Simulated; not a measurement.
# Pd5ZnSe, HSE06: a self-consistent calculation at fixed positions

Program: an electronic-structure code (development build), plane waves with its own PAW datasets. The cell is strained, with displaced atoms. It was generated, and needn't be a real material.

## Input

Lengths are in Å, energies in eV and positions fractional. Keys for the starting density, mixing and convergence are left out.

```yaml
crystal:
  lattice:
    - [3.817276, 0.037369, 0.047597]
    - [0.037369, 3.910629, 0.081324]
    - [0.083596, 0.142834, 6.765936]
  atoms:
    - { symbol: Pd, position: [0.501306, 0.985853, 0.738833] }
    - { symbol: Pd, position: [0.031712, 0.498626, 0.731845] }
    - { symbol: Pd, position: [0.483639, 0.953383, 0.278168] }
    - { symbol: Pd, position: [0.009006, 0.512058, 0.2774] }
    - { symbol: Pd, position: [0.961701, 0.998664, 0.997605] }
    - { symbol: Zn, position: [0.489561, 0.495523, 0.985241] }
    - { symbol: Se, position: [0.042429, 0.972205, 0.505086] }
kpoints:
  mp_grid: { grid: [3, 3, 2], shift: [0, 0, 0] }
magnetization:
  spin_polarized: false
scf:
  occupations: { method: fermi_dirac }
hamiltonian:
  pseudopotentials: { kind: paw }
  xc: hse06
basis:
  ecutwfc: 420
```

## Result

The hybrid ran on the mesh above. Its free energy and density were then corrected to a 5×5×3 mesh, by adding the change that a PBE run showed between the two meshes.

- Free energy: -43667.8078 eV per cell, -6238.2583 eV per atom (its zero depends on the PAW datasets)
- Valence electrons: 118
- k-points at the start of the run: 10
- Spin: not polarised

Electrons near each atom are the smooth valence density's integral over a sphere (radii in Å: Pd 1.40, Zn 1.40, Se 1.40). The spheres may overlap, only waves up to 11 Å⁻¹ are summed, and the values aren't ionic charges.

| Atom | Electrons |
|---|---|
| Pd 1 | 17.71 |
| Pd 2 | 17.67 |
| Pd 3 | 17.67 |
| Pd 4 | 17.58 |
| Pd 5 | 17.62 |
| Zn 6 | 11.57 |
| Se 7 | 15.69 |

Long-wave Fourier components of the smooth valence density, as its integral over the cell times exp(-iG·r), in electrons:

| h k l | d, Å | Re | Im |
|---|---|---|---|
| 0 0 1 | 6.760 | 4.14 | 2.08 |
| 0 1 0 | 3.908 | 15.8 | 8.17 |
| 1 0 0 | 3.816 | 15.4 | -5.39 |
| 0 1 1 | 3.446 | -3.48 | -2.83 |
| 0 0 2 | 3.380 | -15.8 | 5.38 |
| 1 0 1 | 3.358 | -7.65 | 5.46 |
| 0 1 -1 | 3.324 | -10.4 | -3.23 |
| 1 0 -1 | 3.289 | -8.57 | 6.68 |
| 1 1 0 | 2.756 | -13.6 | 0.92 |
| 1 -1 0 | 2.705 | -14.8 | 3.48 |
| 0 1 2 | 2.611 | 11.6 | -3.71 |
| 1 1 1 | 2.595 | 9.42 | 4.76 |
| 1 0 2 | 2.561 | 11.9 | 0.19 |
| 1 -1 -1 | 2.522 | 15.1 | 5.06 |

This state isn't known to be the ground state.
